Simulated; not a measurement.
# Nd2AlS2, PBE: a self-consistent calculation at fixed positions

Program: an electronic-structure code (development build), plane waves with its own PAW datasets. The cell is a known structure type with other elements put in, at an estimated volume. It was generated, and needn't be a real material.

## Input

Lengths are in Å, energies in eV and positions fractional. Keys for the starting density, mixing and convergence are left out.

```yaml
crystal:
  lattice:
    - [0.0, 0.0, 4.24640157]
    - [4.52829803, -3.0259038, 2.12320078]
    - [4.52829803, 3.0259038, -2.12320078]
  atoms:
    - { symbol: Nd, position: [0.5, 0.71231, 0.71231] }
    - { symbol: Nd, position: [0.5, 0.28769, 0.28769] }
    - { symbol: Al, position: [0.0, 0.0, 0.0] }
    - { symbol: S, position: [0.7896, 0.7104, 0.2896] }
    - { symbol: S, position: [0.2104, 0.2896, 0.7104] }
kpoints:
  mp_grid: { grid: [5, 4, 4], shift: [0.0, 0.0, 0.0] }
magnetization:
  spin_polarized: true
scf:
  occupations: { method: fermi_dirac, width: 0.0203 }
hamiltonian:
  pseudopotentials: { kind: paw }
  xc: pbe
basis:
  ecutwfc: 420
```

## Result

- Free energy: -17008.8232 eV per cell, -3401.7646 eV per atom (its zero depends on the PAW datasets)
- Energy extrapolated to zero smearing: -17008.8155 eV per cell
- Valence electrons: 43
- k-points at the start of the run: 27
- Spin: collinear
- Total spin moment of the cell: about 7.0 μB

Electrons near each atom are the smooth valence density's integral over a sphere (radii in Å: Nd 1.40, Al 1.40, S 1.32). The spheres may overlap, only waves up to 11 Å⁻¹ are summed, and the values aren't ionic charges. The spin moments are the program's own, from other spheres that don't overlap.

| Atom | Electrons | Spin moment, μB |
|---|---|---|
| Nd 1 | 11.53 | 3.41 |
| Nd 2 | 11.53 | 3.41 |
| Al 3 | 1.90 | -0.04 |
| S 4 | 5.34 | -0.07 |
| S 5 | 5.34 | -0.07 |

Long-wave Fourier components of the smooth valence density, as its integral over the cell times exp(-iG·r), in electrons:

| h k l | d, Å | Re | Im |
|---|---|---|---|
| 0 0 1 | 5.032 | -5.29 | 0.00 |
| 0 1 0 | 5.032 | -5.29 | 0.00 |
| 0 1 1 | 4.528 | -7.33 | 0.00 |
| 1 0 -1 | 3.845 | -2.28 | 0.00 |
| 1 1 0 | 3.845 | -2.28 | 0.00 |
| 1 0 0 | 3.476 | -12.9 | 0.00 |
| 1 1 -1 | 3.476 | -12.9 | 0.00 |
| 0 1 -1 | 3.026 | 9.33 | 0.00 |
| 1 0 -2 | 2.757 | 11.8 | 0.00 |
| 1 1 1 | 2.757 | 11.8 | 0.00 |
| 1 2 0 | 2.757 | 11.8 | 0.00 |
| 1 -1 -1 | 2.757 | 11.8 | 0.00 |
| 0 1 2 | 2.701 | 6.53 | 0.00 |
| 0 2 1 | 2.701 | 6.53 | 0.00 |

This state isn't known to be the ground state. An open f shell has many self-consistent states, and a run often ends in a higher one.
